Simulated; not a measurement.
# P6Rh6Se2, a composed functional +U: a self-consistent calculation at fixed positions

Program: an electronic-structure code (development build), plane waves with its own PAW datasets. The cell is a known structure type with other elements put in, at an estimated volume. It was generated, and needn't be a real material.

## Input

Lengths are in Å, energies in eV and positions fractional. Keys for the starting density, mixing and convergence are left out.

```yaml
crystal:
  lattice:
    - [1.98855854, 3.44428368, 0.0]
    - [-1.98855854, 3.44428368, 0.0]
    - [0.0, 0.0, 19.6413228]
  atoms:
    - { symbol: P, position: [0.3333, 0.3334, 0.587] }
    - { symbol: P, position: [0.6666, 0.6667, 0.087] }
    - { symbol: P, position: [0.3333, 0.3334, 0.913] }
    - { symbol: P, position: [0.6667, 0.6667, 0.413] }
    - { symbol: Rh, position: [0.3333, 0.3334, 0.1312] }
    - { symbol: Rh, position: [0.6666, 0.6667, 0.6312] }
    - { symbol: Rh, position: [0.3333, 0.3334, 0.3688] }
    - { symbol: Rh, position: [0.6667, 0.6667, 0.8688] }
    - { symbol: Rh, position: [0.3333, 0.3334, 0.75] }
    - { symbol: Rh, position: [0.6666, 0.6667, 0.25] }
    - { symbol: P, position: [0.3333, 0.3334, 0.25] }
    - { symbol: P, position: [0.6666, 0.6667, 0.75] }
    - { symbol: Se, position: [0.0, 0.0, 0.0] }
    - { symbol: Se, position: [0.0, 0.0, 0.5] }
kpoints:
  mp_grid: { grid: [5, 5, 1], shift: [0.0, 0.0, 0.0] }
magnetization:
  spin_polarized: false
scf:
  occupations: { method: fermi_dirac, width: 0.0277 }
  lower_state_search: "off"
hamiltonian:
  pseudopotentials: { kind: paw }
  xc: { exchange: { b88: 0.69, pbe: 0.31 }, correlation: pbe }
  hubbard:
    projectors: all-electron-ortho-atomic
    sites: [{ species: Rh, l: d, u_eff: 2.98 }]
basis:
  ecutwfc: 420
```

## Result

- Free energy: -53977.4815 eV per cell, -3855.5344 eV per atom (its zero depends on the PAW datasets)
- Energy extrapolated to zero smearing: -53977.4762 eV per cell
- Valence electrons: 164
- k-points at the start of the run: 13
- Spin: not polarised

Electrons near each atom are the smooth valence density's integral over a sphere (radii in Å: P 1.39, Rh 1.40, Se 1.40). The spheres may overlap, only waves up to 11 Å⁻¹ are summed, and the values aren't ionic charges.

| Atom | Electrons |
|---|---|
| P 1 | 4.34 |
| P 2 | 4.34 |
| P 3 | 4.34 |
| P 4 | 4.34 |
| Rh 5 | 16.31 |
| Rh 6 | 16.31 |
| Rh 7 | 16.31 |
| Rh 8 | 16.31 |
| Rh 9 | 16.39 |
| Rh 10 | 16.39 |
| P 11 | 5.11 |
| P 12 | 5.11 |
| Se 13 | 14.68 |
| Se 14 | 14.68 |

Eigenvalues of the Hubbard occupation matrices (for one spin):

- Rh 5 4d: 0.78 0.78 0.80 0.93 0.93
- Rh 6 4d: 0.78 0.78 0.80 0.93 0.93
- Rh 7 4d: 0.78 0.78 0.80 0.93 0.93
- Rh 8 4d: 0.78 0.78 0.80 0.93 0.93
- Rh 9 4d: 0.78 0.81 0.81 0.92 0.92
- Rh 10 4d: 0.78 0.81 0.81 0.92 0.92

Long-wave Fourier components of the smooth valence density, as its integral over the cell times exp(-iG·r), in electrons:

| h k l | d, Å | Re | Im |
|---|---|---|---|
| 0 0 2 | 9.821 | -7.59 | 0.00 |
| 0 0 4 | 4.910 | -1.60 | 0.00 |
| 0 1 0 | 3.444 | -18.8 | 0.01 |
| 1 0 0 | 3.444 | -18.7 | -0.01 |
| 1 1 0 | 3.444 | -18.7 | 0.00 |
| 0 1 1 | 3.393 | -9.44 | 0.00 |
| 0 1 -1 | 3.393 | 9.44 | 0.00 |
| 1 0 1 | 3.393 | -9.44 | 0.00 |
| 1 0 -1 | 3.393 | 9.45 | 0.00 |
| 1 1 1 | 3.393 | 9.44 | 0.00 |
| 1 1 -1 | 3.393 | -9.45 | 0.01 |
| 0 0 6 | 3.274 | -1.48 | 0.00 |
| 0 1 2 | 3.250 | 36.1 | 0.00 |
| 0 1 -2 | 3.250 | 36.1 | 0.00 |

This state isn't known to be the ground state.
